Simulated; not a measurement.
# Cu6NaSe8, PBE: a self-consistent calculation at fixed positions

Program: an electronic-structure code (development build), plane waves with its own PAW datasets. The cell is a known structure type with other elements put in, at an estimated volume. It was generated, and needn't be a real material.

## Input

Lengths are in Å, energies in eV and positions fractional. Keys for the starting density, mixing and convergence are left out.

```yaml
crystal:
  lattice:
    - [4.69750191, 2.71210591, 3.83311647]
    - [-4.69750191, 2.71210591, 3.83311647]
    - [0.0, -5.42421082, 3.83311647]
  atoms:
    - { symbol: Cu, position: [0.4154, 0.5592, 0.2329], spin: 1.0 }
    - { symbol: Cu, position: [0.2329, 0.4154, 0.5592], spin: 1.0 }
    - { symbol: Cu, position: [0.5592, 0.2329, 0.4154], spin: 1.0 }
    - { symbol: Cu, position: [0.5846, 0.4408, 0.7671], spin: 1.0 }
    - { symbol: Cu, position: [0.7671, 0.5846, 0.4408], spin: 1.0 }
    - { symbol: Cu, position: [0.4408, 0.7671, 0.5846], spin: 1.0 }
    - { symbol: Na, position: [0.0, 0.0, 0.0], spin: 0.0 }
    - { symbol: Se, position: [0.7559, 0.3755, 0.1187], spin: 0.0 }
    - { symbol: Se, position: [0.1187, 0.7559, 0.3755], spin: 0.0 }
    - { symbol: Se, position: [0.3755, 0.1187, 0.7559], spin: 0.0 }
    - { symbol: Se, position: [0.2441, 0.6245, 0.8813], spin: 0.0 }
    - { symbol: Se, position: [0.8813, 0.2441, 0.6245], spin: 0.0 }
    - { symbol: Se, position: [0.6245, 0.8813, 0.2441], spin: 0.0 }
    - { symbol: Se, position: [0.2288, 0.2288, 0.2288], spin: 0.0 }
    - { symbol: Se, position: [0.7712, 0.7712, 0.7712], spin: 0.0 }
kpoints:
  mp_grid: { grid: [3, 3, 3], shift: [0.5, 0.5, 0.5] }
magnetization:
  spin_polarized: true
scf:
  occupations: { method: gaussian, width: 0.0715 }
hamiltonian:
  pseudopotentials: { kind: paw }
  xc: pbe
basis:
  ecutwfc: 420
```

## Result

- Free energy: -84990.2679 eV per cell, -5666.0179 eV per atom (its zero depends on the PAW datasets)
- Energy extrapolated to zero smearing: -84990.2480 eV per cell
- Valence electrons: 251
- k-points at the start of the run: 6
- Spin: collinear, with every site's spin moment under 0.01 μB

Electrons near each atom are the smooth valence density's integral over a sphere (radii in Å: Cu 1.40, Na 1.40, Se 1.40). The spheres may overlap, only waves up to 11 Å⁻¹ are summed, and the values aren't ionic charges.

| Atom | Electrons |
|---|---|
| Cu 1 | 18.55 |
| Cu 2 | 18.55 |
| Cu 3 | 18.55 |
| Cu 4 | 18.55 |
| Cu 5 | 18.55 |
| Cu 6 | 18.55 |
| Na 7 | 8.40 |
| Se 8 | 14.89 |
| Se 9 | 14.89 |
| Se 10 | 14.89 |
| Se 11 | 14.89 |
| Se 12 | 14.89 |
| Se 13 | 14.89 |
| Se 14 | 14.91 |
| Se 15 | 14.91 |

Long-wave Fourier components of the smooth valence density, as its integral over the cell times exp(-iG·r), in electrons:

| h k l | d, Å | Re | Im |
|---|---|---|---|
| 0 1 0 | 6.642 | -46.1 | 0.00 |
| 1 0 0 | 6.642 | -46.1 | 0.00 |
| 0 0 1 | 6.642 | -46.1 | 0.00 |
| 0 1 -1 | 4.697 | 15.3 | 0.00 |
| 1 0 -1 | 4.697 | 15.3 | 0.00 |
| 1 -1 0 | 4.697 | 15.3 | 0.00 |
| 0 1 1 | 4.696 | 13.9 | 0.00 |
| 1 0 1 | 4.696 | 13.9 | 0.00 |
| 1 1 0 | 4.696 | 13.9 | 0.00 |
| 1 1 -1 | 3.835 | 11.1 | 0.00 |
| 1 -1 1 | 3.835 | 11.1 | 0.00 |
| 1 -1 -1 | 3.835 | 11.1 | 0.00 |
| 1 1 1 | 3.833 | 22.6 | 0.00 |
| 0 2 0 | 3.321 | -28.9 | 0.00 |

This state isn't known to be the ground state.
